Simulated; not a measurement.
# B2Cr4, RPBE with spin-orbit coupling: a self-consistent calculation at fixed positions

Program: an electronic-structure code (development build), plane waves with its own PAW datasets. The cell is a known structure type with other elements put in, at an estimated volume. It was generated, and needn't be a real material.

## Input

Lengths are in Å, energies in eV and positions fractional. Keys for the starting density, mixing and convergence are left out.

```yaml
crystal:
  lattice:
    - [-2.61080493, 2.61080493, 2.17132665]
    - [2.61080493, -2.61080493, 2.17132665]
    - [2.61080493, 2.61080493, -2.17132665]
  atoms:
    - { symbol: B, position: [0.25, 0.25, 0.0] }
    - { symbol: B, position: [0.75, 0.75, 0.0] }
    - { symbol: Cr, position: [0.6661, 0.1661, 0.8322], spin: 3, spin_axis: [0.60952, 0.60952, -0.50692] }
    - { symbol: Cr, position: [0.1661, 0.3339, 0.5], spin: 3, spin_axis: [0.60952, 0.60952, -0.50692] }
    - { symbol: Cr, position: [0.3339, 0.8339, 0.1678], spin: 3, spin_axis: [0.60952, 0.60952, -0.50692] }
    - { symbol: Cr, position: [0.8339, 0.6661, 0.5], spin: 3, spin_axis: [0.60952, 0.60952, -0.50692] }
kpoints:
  mp_grid: { grid: [5, 5, 5], shift: [0.5, 0.5, 0.5] }
magnetization:
  noncollinear: true
  spin_orbit: true
scf:
  occupations: { method: fermi_dirac, width: 0.1078 }
hamiltonian:
  pseudopotentials: { kind: paw_fr }
  xc: rpbe
basis:
  ecutwfc: 420
```

## Result

- Free energy: -13845.7361 eV per cell, -2307.6227 eV per atom (its zero depends on the PAW datasets)
- Energy extrapolated to zero smearing: -13845.6375 eV per cell
- Valence electrons: 62
- k-points at the start of the run: 39
- Spin: spinor wavefunctions, with every site's spin moment under 0.01 μB

Electrons near each atom are the smooth valence density's integral over a sphere (radii in Å: B 1.15, Cr 1.40). The spheres may overlap, only waves up to 11 Å⁻¹ are summed, and the values aren't ionic charges.

| Atom | Electrons |
|---|---|
| B 1 | 3.14 |
| B 2 | 3.14 |
| Cr 3 | 13.99 |
| Cr 4 | 13.99 |
| Cr 5 | 13.99 |
| Cr 6 | 13.99 |

Long-wave Fourier components of the smooth valence density, as its integral over the cell times exp(-iG·r), in electrons:

| h k l | d, Å | Re | Im |
|---|---|---|---|
| 0 0 1 | 3.692 | -7.18 | 0.00 |
| 1 -1 0 | 3.692 | -7.18 | 0.00 |
| 1 -1 1 | 2.611 | -14.6 | 0.00 |
| 1 -1 -1 | 2.611 | -14.6 | 0.00 |
| 1 1 -1 | 2.171 | 27.1 | 0.00 |
| 0 1 1 | 2.057 | 20.2 | 0.00 |
| 0 1 -2 | 2.057 | -20.2 | 0.00 |
| 1 0 1 | 2.057 | -20.2 | 0.00 |
| 1 0 -2 | 2.057 | 20.2 | 0.00 |
| 1 -2 0 | 2.057 | -20.2 | 0.00 |
| 1 -2 1 | 2.057 | 20.2 | 0.00 |
| 2 -1 0 | 2.057 | 20.2 | 0.00 |
| 2 -1 -1 | 2.057 | -20.2 | 0.00 |
| 0 2 -1 | 1.872 | -6.92 | 0.00 |

This state isn't known to be the ground state.
